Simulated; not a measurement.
# RbZn4As3Pd, revPBE: a self-consistent calculation at fixed positions

Program: an electronic-structure code (development build), plane waves with its own PAW datasets. The cell is a crystal's, with a point defect. It was generated, and needn't be a real material.

## Input

Lengths are in Å, energies in eV and positions fractional. Keys for the starting density, mixing and convergence are left out.

```yaml
crystal:
  lattice:
    - [4.208559, -0.011594, 0.025422]
    - [-0.011594, 4.212018, 0.011809]
    - [0.063108, 0.029315, 10.351886]
  atoms:
    - { symbol: Rb, position: [0.950065, 0.996135, 0.507261] }
    - { symbol: Zn, position: [0.956103, 0.498274, 0.166497] }
    - { symbol: Zn, position: [0.485141, 0.023598, 0.155163] }
    - { symbol: Zn, position: [0.970006, 0.548921, 0.834705] }
    - { symbol: Zn, position: [0.534666, 0.068045, 0.853609] }
    - { symbol: As, position: [0.523383, 0.492217, 0.303116] }
    - { symbol: As, position: [0.528885, 0.448982, 0.696275] }
    - { symbol: As, position: [0.979213, 0.027078, 0.990484] }
    - { symbol: Pd, position: [0.406428, 0.492623, 0.994443] }
kpoints:
  mp_grid: { grid: [4, 4, 2], shift: [0.5, 0.0, 0.0] }
magnetization:
  spin_polarized: false
scf:
  occupations: { method: fermi_dirac }
  lower_state_search: "off"
hamiltonian:
  pseudopotentials: { kind: paw }
  xc: revpbe
basis:
  ecutwfc: 420
```

## Result

- Free energy: -38123.9926 eV per cell, -4235.9992 eV per atom (its zero depends on the PAW datasets)
- Energy extrapolated to zero smearing: -38123.9735 eV per cell
- Valence electrons: 120
- k-points at the start of the run: 16
- Spin: not polarised

Electrons near each atom are the smooth valence density's integral over a sphere (radii in Å: Rb 1.40, Zn 1.40, As 1.40, Pd 1.40). The spheres may overlap, only waves up to 11 Å⁻¹ are summed, and the values aren't ionic charges.

| Atom | Electrons |
|---|---|
| Rb 1 | 7.49 |
| Zn 2 | 11.38 |
| Zn 3 | 11.31 |
| Zn 4 | 11.42 |
| Zn 5 | 11.67 |
| As 6 | 14.12 |
| As 7 | 14.16 |
| As 8 | 14.27 |
| Pd 9 | 17.47 |

Long-wave Fourier components of the smooth valence density, as its integral over the cell times exp(-iG·r), in electrons:

| h k l | d, Å | Re | Im |
|---|---|---|---|
| 0 0 1 | 10.351 | 39.0 | 1.43 |
| 0 0 2 | 5.176 | -2.45 | 2.35 |
| 0 1 0 | 4.212 | -20.8 | -9.63 |
| 1 0 0 | 4.208 | -18.6 | 5.11 |
| 1 0 1 | 3.915 | -1.11 | -4.99 |
| 0 1 1 | 3.909 | 3.38 | -2.60 |
| 0 1 -1 | 3.894 | -1.60 | -3.65 |
| 1 0 -1 | 3.882 | 2.79 | -7.30 |
| 0 0 3 | 3.450 | 2.21 | 5.69 |
| 1 0 2 | 3.285 | 16.9 | -8.82 |
| 0 1 2 | 3.276 | 20.4 | 0.62 |
| 0 1 -2 | 3.258 | 23.5 | 1.38 |
| 1 0 -2 | 3.246 | 19.3 | -9.25 |
| 1 -1 0 | 2.985 | 10.3 | -6.59 |

This state isn't known to be the ground state.
